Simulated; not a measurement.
# Y2Ge2Na2S8, r2SCAN: a self-consistent calculation at fixed positions

Program: an electronic-structure code (development build), plane waves with its own PAW datasets. The cell is a slab in vacuum. It was generated, and needn't be a real material.

## Input

Lengths are in Å, energies in eV and positions fractional. Keys for the starting density, mixing and convergence are left out.

```yaml
crystal:
  lattice:
    - [6.373406, 0.0, 0.0]
    - [-0.042567, 8.588201, 0.0]
    - [0.0, 0.0, 14.029234]
  atoms:
    - { symbol: "Y", position: [0.977928, 0.83749, 0.180231] }
    - { symbol: "Y", position: [0.492637, 0.813923, 0.375127] }
    - { symbol: Ge, position: [0.032954, 0.604731, 0.373785] }
    - { symbol: Ge, position: [0.508855, 0.069135, 0.181666] }
    - { symbol: Na, position: [0.994397, 0.328065, 0.166947] }
    - { symbol: Na, position: [0.515887, 0.322335, 0.396142] }
    - { symbol: S, position: [0.264403, 0.607351, 0.267926] }
    - { symbol: S, position: [0.762554, 0.049386, 0.288187] }
    - { symbol: S, position: [0.24777, 0.044752, 0.274869] }
    - { symbol: S, position: [0.756073, 0.614576, 0.288264] }
    - { symbol: S, position: [0.004249, 0.63691, 0.030634] }
    - { symbol: S, position: [0.503733, 0.282913, 0.099827] }
    - { symbol: S, position: [0.566422, 0.863547, 0.093942] }
    - { symbol: S, position: [0.064134, 0.050907, 0.033248] }
kpoints:
  mp_grid: { grid: [3, 2, 1], shift: [0.5, 0.5, 0.0] }
magnetization:
  spin_polarized: false
scf:
  occupations: { method: cold, width: 0.296 }
  lower_state_search: "off"
hamiltonian:
  pseudopotentials: { kind: paw }
  xc: r2scan
basis:
  ecutwfc: 500
```

## Result

- Free energy: -26556.0318 eV per cell, -1896.8594 eV per atom (its zero depends on the PAW datasets)
- Energy extrapolated to zero smearing: -26555.9932 eV per cell
- Valence electrons: 116
- k-points at the start of the run: 3
- Spin: not polarised

Electrons near each atom are the smooth valence density's integral over a sphere (radii in Å: Y 1.40, Ge 1.40, Na 1.40, S 1.32). The spheres may overlap, only waves up to 11 Å⁻¹ are summed, and the values aren't ionic charges.

| Atom | Electrons |
|---|---|
| Y 1 | 8.79 |
| Y 2 | 8.72 |
| Ge 3 | 13.29 |
| Ge 4 | 13.63 |
| Na 5 | 8.11 |
| Na 6 | 8.06 |
| S 7 | 5.48 |
| S 8 | 5.45 |
| S 9 | 5.49 |
| S 10 | 5.48 |
| S 11 | 5.00 |
| S 12 | 5.21 |
| S 13 | 5.24 |
| S 14 | 4.96 |

Long-wave Fourier components of the smooth valence density, as its integral over the cell times exp(-iG·r), in electrons:

| h k l | d, Å | Re | Im |
|---|---|---|---|
| 0 0 1 | 14.029 | 7.86 | -83.6 |
| 0 1 0 | 8.588 | 8.80 | 9.75 |
| 0 1 1 | 7.325 | 21.7 | -15.7 |
| 0 1 -1 | 7.325 | 9.14 | 1.03 |
| 0 0 2 | 7.015 | -22.7 | 0.06 |
| 1 0 0 | 6.373 | 0.54 | 0.02 |
| 1 0 1 | 5.803 | 8.05 | 3.34 |
| 1 0 -1 | 5.803 | 6.22 | -1.05 |
| 0 1 2 | 5.433 | -22.5 | -20.5 |
| 0 1 -2 | 5.433 | 5.57 | 18.8 |
| 1 -1 0 | 5.130 | -19.9 | -12.9 |
| 1 1 0 | 5.106 | -19.1 | 17.3 |
| 1 -1 1 | 4.818 | -3.25 | 16.2 |
| 1 -1 -1 | 4.818 | 11.3 | -16.4 |

This state isn't known to be the ground state.
